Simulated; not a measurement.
# P2La6In2, PBE: a self-consistent calculation at fixed positions

Program: an electronic-structure code (development build), plane waves with its own PAW datasets. The cell is a slab in vacuum. It was generated, and needn't be a real material.

## Input

Lengths are in Å, energies in eV and positions fractional. Keys for the starting density, mixing and convergence are left out.

```yaml
crystal:
  lattice:
    - [5.445481, 0.0, 0.0]
    - [0.004772, -5.478775, 0.0]
    - [0.0, 0.0, 22.880659]
  atoms:
    - { symbol: P, position: [0.517271, 0.577373, 0.068891] }
    - { symbol: P, position: [0.501226, 0.52963, 0.300794] }
    - { symbol: La, position: [0.999852, 0.460899, 0.063586] }
    - { symbol: La, position: [0.963277, 0.539962, 0.310752] }
    - { symbol: La, position: [0.573781, 0.464856, 0.181943] }
    - { symbol: La, position: [0.45702, 0.512958, 0.41101] }
    - { symbol: La, position: [0.577451, 0.027527, 0.056293] }
    - { symbol: La, position: [0.500376, 0.046442, 0.313384] }
    - { symbol: In, position: [0.003858, 0.968898, 0.187564] }
    - { symbol: In, position: [0.997099, 0.017289, 0.40908] }
kpoints:
  mp_grid: { grid: [4, 4, 1], shift: [0.0, 0.0, 0.0] }
magnetization:
  spin_polarized: false
scf:
  occupations: { method: fermi_dirac, width: 0.0241 }
  lower_state_search: "off"
hamiltonian:
  pseudopotentials: { kind: paw }
  xc: pbe
basis:
  ecutwfc: 420
```

## Result

- Free energy: -50210.2477 eV per cell, -5021.0248 eV per atom (its zero depends on the PAW datasets)
- Energy extrapolated to zero smearing: -50210.2384 eV per cell
- Valence electrons: 102
- k-points at the start of the run: 10
- Spin: not polarised

Electrons near each atom are the smooth valence density's integral over a sphere (radii in Å: P 1.39, La 1.40, In 1.40). The spheres may overlap, only waves up to 11 Å⁻¹ are summed, and the values aren't ionic charges.

| Atom | Electrons |
|---|---|
| P 1 | 4.87 |
| P 2 | 5.12 |
| La 3 | 8.28 |
| La 4 | 8.35 |
| La 5 | 8.28 |
| La 6 | 8.31 |
| La 7 | 8.33 |
| La 8 | 8.31 |
| In 9 | 11.32 |
| In 10 | 11.38 |

Long-wave Fourier components of the smooth valence density, as its integral over the cell times exp(-iG·r), in electrons:

| h k l | d, Å | Re | Im |
|---|---|---|---|
| 0 0 1 | 22.881 | 4.18 | -69.0 |
| 0 0 2 | 11.440 | -6.34 | 3.59 |
| 0 0 3 | 7.627 | 12.4 | -24.9 |
| 0 0 4 | 5.720 | -11.9 | -6.22 |
| 0 1 0 | 5.479 | -0.90 | -1.11 |
| 1 0 0 | 5.446 | 0.46 | 7.27 |
| 0 1 1 | 5.328 | -3.36 | -0.13 |
| 0 1 -1 | 5.328 | -3.47 | -1.40 |
| 1 0 1 | 5.298 | 2.07 | 4.90 |
| 1 0 -1 | 5.298 | -7.97 | 6.83 |
| 0 1 2 | 4.941 | 0.03 | -0.19 |
| 0 1 -2 | 4.941 | 0.47 | -3.79 |
| 1 0 2 | 4.917 | 4.18 | -1.17 |
| 1 0 -2 | 4.917 | -6.17 | -1.06 |

This state isn't known to be the ground state.
